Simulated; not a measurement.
# H8Ru2Mg4, PBEsol: a self-consistent calculation at fixed positions

Program: an electronic-structure code (development build), plane waves with its own PAW datasets. The cell is strained, with displaced atoms. It was generated, and needn't be a real material.

## Input

Lengths are in Å, energies in eV and positions fractional. Keys for the starting density, mixing and convergence are left out.

```yaml
crystal:
  lattice:
    - [3.463065, 4.15665, -0.000163]
    - [3.457947, -4.152387, 0.005763]
    - [-0.003856, 0.003398, -4.759648]
  atoms:
    - { symbol: H, position: [0.248912, 0.695704, 0.529404] }
    - { symbol: H, position: [0.739691, 0.294609, 0.002799] }
    - { symbol: H, position: [0.715917, 0.26192, 0.463219] }
    - { symbol: H, position: [0.304664, 0.750939, 0.982902] }
    - { symbol: Ru, position: [0.14372, 0.867469, 0.724654] }
    - { symbol: Ru, position: [0.878095, 0.141046, 0.256958] }
    - { symbol: H, position: [0.875168, 0.650477, 0.761754] }
    - { symbol: H, position: [0.126502, 0.342377, 0.257256] }
    - { symbol: H, position: [0.661908, 0.864854, 0.261837] }
    - { symbol: H, position: [0.359654, 0.102028, 0.729701] }
    - { symbol: Mg, position: [0.655289, 0.936162, 0.764065] }
    - { symbol: Mg, position: [0.349226, 0.081833, 0.273019] }
    - { symbol: Mg, position: [0.946725, 0.675294, 0.262353] }
    - { symbol: Mg, position: [0.073394, 0.338525, 0.747801] }
kpoints:
  mp_grid: { grid: [4, 4, 4], shift: [0.0, 0.5, 0.5] }
magnetization:
  spin_polarized: false
scf:
  occupations: { method: fermi_dirac }
  lower_state_search: "off"
hamiltonian:
  pseudopotentials: { kind: paw }
  xc: pbesol
basis:
  ecutwfc: 420
```

## Result

- Free energy: -19410.4156 eV per cell, -1386.4583 eV per atom (its zero depends on the PAW datasets)
- Energy extrapolated to zero smearing: -19410.4152 eV per cell
- Valence electrons: 80
- k-points at the start of the run: 32
- Spin: not polarised

Electrons near each atom are the smooth valence density's integral over a sphere (radii in Å: H 0.66, Ru 1.40, Mg 1.40). The spheres may overlap, only waves up to 11 Å⁻¹ are summed, and the values aren't ionic charges.

| Atom | Electrons |
|---|---|
| H 1 | 0.80 |
| H 2 | 0.67 |
| H 3 | 0.76 |
| H 4 | 0.67 |
| Ru 5 | 15.93 |
| Ru 6 | 15.85 |
| H 7 | 0.69 |
| H 8 | 0.76 |
| H 9 | 0.69 |
| H 10 | 0.77 |
| Mg 11 | 9.16 |
| Mg 12 | 9.21 |
| Mg 13 | 9.23 |
| Mg 14 | 9.17 |

Long-wave Fourier components of the smooth valence density, as its integral over the cell times exp(-iG·r), in electrons:

| h k l | d, Å | Re | Im |
|---|---|---|---|
| 1 0 0 | 5.321 | 24.1 | -2.03 |
| 0 1 0 | 5.315 | 24.6 | -0.87 |
| 0 0 1 | 4.760 | -4.05 | -0.04 |
| 1 -1 0 | 4.154 | -10.0 | 0.05 |
| 0 1 -1 | 3.549 | 9.21 | -0.69 |
| 1 0 -1 | 3.548 | -12.2 | 4.03 |
| 1 0 1 | 3.547 | 8.43 | 1.04 |
| 0 1 1 | 3.542 | -12.3 | -0.19 |
| 1 1 0 | 3.461 | -3.30 | -0.09 |
| 1 -1 1 | 3.132 | -5.69 | 1.74 |
| 1 -1 -1 | 3.128 | 6.52 | 4.67 |
| 1 1 -1 | 2.801 | -2.22 | 0.52 |
| 1 1 1 | 2.797 | 0.52 | -0.53 |
| 2 0 0 | 2.660 | 0.35 | -0.73 |

This state isn't known to be the ground state.
